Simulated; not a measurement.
# ZnCl2, PBE with spin-orbit coupling: a self-consistent calculation at fixed positions

Program: an electronic-structure code (development build), plane waves with its own PAW datasets. The cell matches entry 5910154 of the Crystallography Open Database, at 0.999 times its volume per atom.

## Input

Lengths are in Å, energies in eV and positions fractional. Keys for the starting density, mixing and convergence are left out.

```yaml
crystal:
  lattice:
    - [6.30725579, 0.0, 0.0]
    - [5.19921788, 3.57065645, 0.0]
    - [5.19921788, 1.61340802, 3.18535409]
  atoms:
    - { symbol: Zn, position: [0.0, 0.0, 0.0] }
    - { symbol: Cl, position: [0.25, 0.25, 0.25] }
    - { symbol: Cl, position: [0.75, 0.75, 0.75] }
kpoints:
  mp_grid: { grid: [6, 6, 6], shift: [0.0, 0.0, 0.0] }
magnetization:
  noncollinear: true
  spin_orbit: true
scf:
  occupations: { method: fermi_dirac }
hamiltonian:
  pseudopotentials: { kind: paw_fr }
  xc: pbe
basis:
  ecutwfc: 420
```

## Result

- Free energy: -5481.1188 eV per cell, -1827.0396 eV per atom (its zero depends on the PAW datasets)
- Energy extrapolated to zero smearing: -5481.1188 eV per cell
- Valence electrons: 26
- k-points at the start of the run: 32
- Spin: spinor wavefunctions, with every site's spin moment under 0.01 μB

Electrons near each atom are the smooth valence density's integral over a sphere (radii in Å: Zn 1.40, Cl 1.28). The spheres may overlap, only waves up to 11 Å⁻¹ are summed, and the values aren't ionic charges.

| Atom | Electrons |
|---|---|
| Zn 1 | 10.86 |
| Cl 2 | 6.15 |
| Cl 3 | 6.15 |

Long-wave Fourier components of the smooth valence density, as the integral over the cell of the density times exp(-iG·r), in electrons:

| h k l | d, Å | Re | Im |
|---|---|---|---|
| 1 1 1 | 5.926 | 10.6 | 0.00 |
| 0 1 0 | 3.185 | 8.57 | 0.00 |
| 1 0 0 | 3.185 | 8.57 | 0.00 |
| 0 0 1 | 3.185 | 8.57 | 0.00 |
| 1 0 1 | 3.042 | 1.28 | 0.00 |
| 0 1 1 | 3.042 | 1.28 | 0.00 |
| 1 1 0 | 3.042 | 1.28 | 0.00 |
| 2 2 2 | 2.963 | 1.48 | 0.00 |
| 2 1 1 | 2.617 | 13.3 | 0.00 |
| 1 1 2 | 2.617 | 13.3 | 0.00 |
| 1 2 1 | 2.617 | 13.3 | 0.00 |
| 2 1 2 | 2.394 | 7.24 | 0.00 |
| 2 2 1 | 2.394 | 7.24 | 0.00 |
| 1 2 2 | 2.394 | 7.24 | 0.00 |

This state isn't known to be the ground state.
